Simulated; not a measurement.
# In4Sr2As4, PBE: a self-consistent calculation at fixed positions

Program: an electronic-structure code (development build), plane waves with its own PAW datasets. The cell is strained, with displaced atoms. It was generated, and needn't be a real material.

## Input

Lengths are in Å, energies in eV and positions fractional. Keys for the starting density, mixing and convergence are left out.

```yaml
crystal:
  lattice:
    - [2.188922, 3.671761, -0.038693]
    - [-2.124987, 3.634848, -0.028905]
    - [-0.041983, -0.1674, 18.14291]
  atoms:
    - { symbol: In, position: [0.312869, 0.334186, 0.183676] }
    - { symbol: In, position: [0.663949, 0.664499, 0.671246] }
    - { symbol: In, position: [0.336676, 0.356201, 0.329989] }
    - { symbol: In, position: [0.701384, 0.666389, 0.828353] }
    - { symbol: Sr, position: [0.00413, 0.976662, 0.998791] }
    - { symbol: Sr, position: [0.994273, 0.935014, 0.49364] }
    - { symbol: As, position: [0.302951, 0.304565, 0.605804] }
    - { symbol: As, position: [0.652173, 0.686684, 0.10979] }
    - { symbol: As, position: [0.34969, 0.318729, 0.879756] }
    - { symbol: As, position: [0.658068, 0.694058, 0.386065] }
kpoints:
  mp_grid: { grid: [5, 5, 1], shift: [0.0, 0.0, 0.0] }
magnetization:
  spin_polarized: false
scf:
  occupations: { method: fermi_dirac }
  lower_state_search: "off"
hamiltonian:
  pseudopotentials: { kind: paw }
  xc: pbe
basis:
  ecutwfc: 420
```

## Result

- Free energy: -48909.7996 eV per cell, -4890.9800 eV per atom (its zero depends on the PAW datasets)
- Energy extrapolated to zero smearing: -48909.7940 eV per cell
- Valence electrons: 132
- k-points at the start of the run: 13
- Spin: not polarised

Electrons near each atom are the smooth valence density's integral over a sphere (radii in Å: In 1.40, Sr 1.40, As 1.40). The spheres may overlap, only waves up to 11 Å⁻¹ are summed, and the values aren't ionic charges.

| Atom | Electrons |
|---|---|
| In 1 | 11.44 |
| In 2 | 11.44 |
| In 3 | 11.57 |
| In 4 | 11.54 |
| Sr 5 | 8.02 |
| Sr 6 | 8.07 |
| As 7 | 14.12 |
| As 8 | 14.08 |
| As 9 | 14.19 |
| As 10 | 14.21 |

Long-wave Fourier components of the smooth valence density, as the integral over the cell of the density times exp(-iG·r), in electrons:

| h k l | d, Å | Re | Im |
|---|---|---|---|
| 0 0 1 | 18.140 | -1.63 | -0.54 |
| 0 0 2 | 9.070 | -1.16 | 2.50 |
| 0 0 3 | 6.047 | -1.62 | 0.91 |
| 0 0 4 | 4.535 | -46.3 | -3.40 |
| 1 0 0 | 3.743 | -27.3 | -0.84 |
| 0 1 0 | 3.687 | -25.1 | 3.90 |
| 1 0 -1 | 3.675 | 2.30 | 0.14 |
| 1 0 1 | 3.656 | -3.50 | 4.07 |
| 1 1 0 | 3.652 | -35.1 | 2.38 |
| 0 0 5 | 3.628 | 4.07 | -3.71 |
| 0 1 -1 | 3.617 | -0.81 | -0.78 |
| 0 1 1 | 3.609 | 1.56 | 0.33 |
| 1 1 -1 | 3.593 | -0.44 | 1.28 |
| 1 1 1 | 3.568 | 5.31 | -3.59 |

This state isn't known to be the ground state.
